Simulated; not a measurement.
# Pt6Nd2P2, r2SCAN: a self-consistent calculation at fixed positions

Program: an electronic-structure code (development build), plane waves with its own PAW datasets. The cell is a known structure type with other elements put in, at an estimated volume. It was generated, and needn't be a real material.

## Input

Lengths are in Å, energies in eV and positions fractional. Keys for the starting density, mixing and convergence are left out.

```yaml
crystal:
  lattice:
    - [5.750884, 0.0, 0.0]
    - [0.0, 5.750884, 0.0]
    - [0.0, 0.0, 5.426866]
  atoms:
    - { symbol: Pt, position: [0.0, 0.5, 0.1451] }
    - { symbol: Pt, position: [0.5, 0.0, 0.8549] }
    - { symbol: Pt, position: [0.25, 0.25, 0.5] }
    - { symbol: Pt, position: [0.25, 0.75, 0.5] }
    - { symbol: Pt, position: [0.75, 0.75, 0.5] }
    - { symbol: Pt, position: [0.75, 0.25, 0.5] }
    - { symbol: Nd, position: [0.0, 0.0, 0.0] }
    - { symbol: Nd, position: [0.5, 0.5, 0.0] }
    - { symbol: P, position: [0.0, 0.5, 0.7211] }
    - { symbol: P, position: [0.5, 0.0, 0.2789] }
kpoints:
  mp_grid: { grid: [3, 3, 4], shift: [0.0, 0.0, 0.5] }
magnetization:
  spin_polarized: false
scf:
  occupations: { method: fermi_dirac, width: 0.0729 }
  lower_state_search: standard
hamiltonian:
  pseudopotentials: { kind: paw }
  xc: r2scan
total_charge: -1
basis:
  ecutwfc: 500
```

## Result

- Free energy: -91416.1871 eV per cell, -9141.6187 eV per atom (its zero depends on the PAW datasets)
- Energy extrapolated to zero smearing: -91415.9286 eV per cell
- Valence electrons: 147
- k-points at the start of the run: 18 (the crystal's symmetry wasn't imposed)
- Spin: not polarised

Electrons near each atom are the smooth valence density's integral over a sphere (radii in Å: Pt 1.40, Nd 1.40, P 1.39). The spheres may overlap, only waves up to 11 Å⁻¹ are summed, and the values aren't ionic charges.

| Atom | Electrons |
|---|---|
| Pt 1 | 17.32 |
| Pt 2 | 17.32 |
| Pt 3 | 17.25 |
| Pt 4 | 17.25 |
| Pt 5 | 17.25 |
| Pt 6 | 17.25 |
| Nd 7 | 11.59 |
| Nd 8 | 11.59 |
| P 9 | 5.44 |
| P 10 | 5.44 |

Long-wave Fourier components of the smooth valence density, as its integral over the cell times exp(-iG·r), in electrons:

| h k l | d, Å | Re | Im |
|---|---|---|---|
| 0 0 1 | 5.427 | -22.2 | 0.00 |
| 1 1 0 | 4.066 | -14.9 | 0.00 |
| 1 -1 0 | 4.066 | -14.9 | 0.00 |
| 0 1 1 | 3.947 | 0.00 | 15.7 |
| 0 1 -1 | 3.947 | 0.00 | -15.7 |
| 1 0 1 | 3.947 | 0.00 | -15.7 |
| 1 0 -1 | 3.947 | 0.00 | 15.7 |
| 1 1 1 | 3.254 | 0.55 | 0.00 |
| 1 1 -1 | 3.254 | 0.55 | 0.00 |
| 1 -1 1 | 3.254 | 0.55 | 0.00 |
| 1 -1 -1 | 3.254 | 0.55 | 0.00 |
| 0 2 0 | 2.875 | -5.45 | 0.00 |
| 2 0 0 | 2.875 | -5.45 | 0.00 |
| 0 0 2 | 2.713 | 43.3 | 0.00 |

This state isn't known to be the ground state.
